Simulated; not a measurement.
# La2Ni2O6, a composed functional: a self-consistent calculation at fixed positions

Program: an electronic-structure code (development build), plane waves with its own PAW datasets. The cell is disordered. It was generated, and needn't be a real material.

## Input

Lengths are in Å, energies in eV and positions fractional. Keys for the starting density, mixing and convergence are left out.

```yaml
crystal:
  lattice:
    - [4.715518, 1.168908, 0.40419]
    - [-0.881087, 5.788386, -0.833488]
    - [0.392459, 0.887877, 4.454365]
  atoms:
    - { symbol: La, position: [0.757932, 0.712109, 0.587141] }
    - { symbol: La, position: [0.540558, 0.236418, 0.365813] }
    - { symbol: Ni, position: [0.182495, 0.746872, 0.934198] }
    - { symbol: Ni, position: [0.005637, 0.277182, 0.780211] }
    - { symbol: O, position: [0.816817, 0.997822, 0.951409] }
    - { symbol: O, position: [0.32708, 0.633952, 0.299085] }
    - { symbol: O, position: [0.141684, 0.983518, 0.401649] }
    - { symbol: O, position: [0.406427, 0.443634, 0.914556] }
    - { symbol: O, position: [0.555274, 0.824903, 0.128086] }
    - { symbol: O, position: [0.989085, 0.46512, 0.149829] }
kpoints:
  mp_grid: { grid: [4, 3, 4], shift: [0.0, 0.0, 0.5] }
magnetization:
  spin_polarized: false
scf:
  occupations: { method: fermi_dirac, width: 0.0407 }
  lower_state_search: "off"
hamiltonian:
  pseudopotentials: { kind: paw }
  xc: { exchange: r2scan, correlation: pbesol }
basis:
  ecutwfc: 500
```

## Result

- Free energy: -27662.2621 eV per cell, -2766.2262 eV per atom (its zero depends on the PAW datasets)
- Energy extrapolated to zero smearing: -27662.2306 eV per cell
- Valence electrons: 94
- k-points at the start of the run: 24
- Spin: not polarised

Electrons near each atom are the smooth valence density's integral over a sphere (radii in Å: La 1.40, Ni 1.38, O 0.95). The spheres may overlap, only waves up to 11 Å⁻¹ are summed, and the values aren't ionic charges.

| Atom | Electrons |
|---|---|
| La 1 | 8.23 |
| La 2 | 8.16 |
| Ni 3 | 17.56 |
| Ni 4 | 17.45 |
| O 5 | 5.66 |
| O 6 | 5.58 |
| O 7 | 5.52 |
| O 8 | 5.59 |
| O 9 | 5.58 |
| O 10 | 5.61 |

Long-wave Fourier components of the smooth valence density, as its integral over the cell times exp(-iG·r), in electrons:

| h k l | d, Å | Re | Im |
|---|---|---|---|
| 0 1 0 | 5.894 | -5.13 | 6.61 |
| 1 0 0 | 4.753 | 15.1 | -11.1 |
| 0 0 1 | 4.455 | 17.6 | 8.15 |
| 1 1 0 | 3.837 | 10.8 | -2.36 |
| 1 0 1 | 3.653 | 6.89 | 9.05 |
| 0 1 1 | 3.596 | 4.93 | 7.19 |
| 1 -1 0 | 3.576 | -9.52 | 13.8 |
| 0 1 -1 | 3.514 | -12.2 | 11.0 |
| 1 1 1 | 3.215 | 16.6 | 8.77 |
| 1 -1 1 | 3.005 | -22.8 | 14.1 |
| 1 0 -1 | 2.957 | 6.78 | -24.9 |
| 0 2 0 | 2.947 | -20.2 | 6.49 |
| 1 1 -1 | 2.674 | 1.79 | 5.16 |
| 1 -1 -1 | 2.613 | -3.14 | 7.29 |

This state isn't known to be the ground state.
